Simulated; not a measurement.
# AlB2Fe2, a composed functional: a self-consistent calculation at fixed positions

Program: an electronic-structure code (development build), plane waves with its own PAW datasets. The cell matches entry 1530233 of the Crystallography Open Database, at 1.009 times its volume per atom.

## Input

Lengths are in Å, energies in eV and positions fractional. Keys for the starting density, mixing and convergence are left out.

```yaml
crystal:
  lattice:
    - [1.4660331, 5.54013055, 0.0]
    - [1.4660331, -5.54013055, 0.0]
    - [0.0, 0.0, -2.88391732]
  atoms:
    - { symbol: Al, position: [0.0, 0.0, 0.0], spin: 0.0 }
    - { symbol: B, position: [0.22, 0.78, 0.0], spin: 0.0 }
    - { symbol: B, position: [0.78, 0.22, 0.0], spin: 0.0 }
    - { symbol: Fe, position: [0.352, 0.648, 0.5], spin: 4.0 }
    - { symbol: Fe, position: [0.648, 0.352, 0.5], spin: 4.0 }
kpoints:
  mp_grid: { grid: [6, 6, 6], shift: [0, 0, 0] }
magnetization:
  spin_polarized: true
scf:
  occupations: { method: fermi_dirac }
hamiltonian:
  pseudopotentials: { kind: paw }
  xc: { preset: r2scan0, exx: 0.385 }
basis:
  ecutwfc: 500
```

## Result

- Free energy: -9817.8969 eV per cell, -1963.5794 eV per atom (its zero depends on the PAW datasets)
- Energy extrapolated to zero smearing: -9817.8954 eV per cell
- Valence electrons: 41
- k-points at the start of the run: 52
- Spin: collinear
- Total spin moment of the cell: about 4.9 μB

Electrons near each atom are the smooth valence density's integral over a sphere (radii in Å: Al 1.40, B 1.15, Fe 1.40). The spheres may overlap, only waves up to 11 Å⁻¹ are summed, and the values aren't ionic charges. The spin moments are the program's own, from other spheres that don't overlap.

| Atom | Electrons | Spin moment, μB |
|---|---|---|
| Al 1 | 2.44 | -0.11 |
| B 2 | 3.75 | 0.00 |
| B 3 | 3.78 | -0.05 |
| Fe 4 | 16.35 | 2.70 |
| Fe 5 | 16.37 | 2.64 |

Long-wave Fourier components of the smooth valence density, as its integral over the cell times exp(-iG·r), in electrons:

| h k l | d, Å | Re | Im |
|---|---|---|---|
| 1 -1 0 | 5.540 | -10.8 | -0.01 |
| 0 0 1 | 2.884 | -19.2 | 0.00 |
| 0 1 0 | 2.834 | -12.4 | -0.01 |
| 1 0 0 | 2.834 | -12.4 | 0.02 |
| 2 -2 0 | 2.770 | -16.1 | 0.02 |
| 1 -1 1 | 2.558 | 4.00 | 0.00 |
| 1 -1 -1 | 2.558 | 4.00 | 0.00 |
| 1 -2 0 | 2.296 | 17.0 | -0.01 |
| 2 -1 0 | 2.296 | 17.0 | -0.01 |
| 0 1 1 | 2.022 | 10.1 | -0.04 |
| 0 1 -1 | 2.022 | 10.1 | -0.04 |
| 1 0 1 | 2.022 | 10.2 | 0.03 |
| 1 0 -1 | 2.022 | 10.2 | 0.03 |
| 2 -2 1 | 1.998 | 14.7 | -0.04 |

This state isn't known to be the ground state.
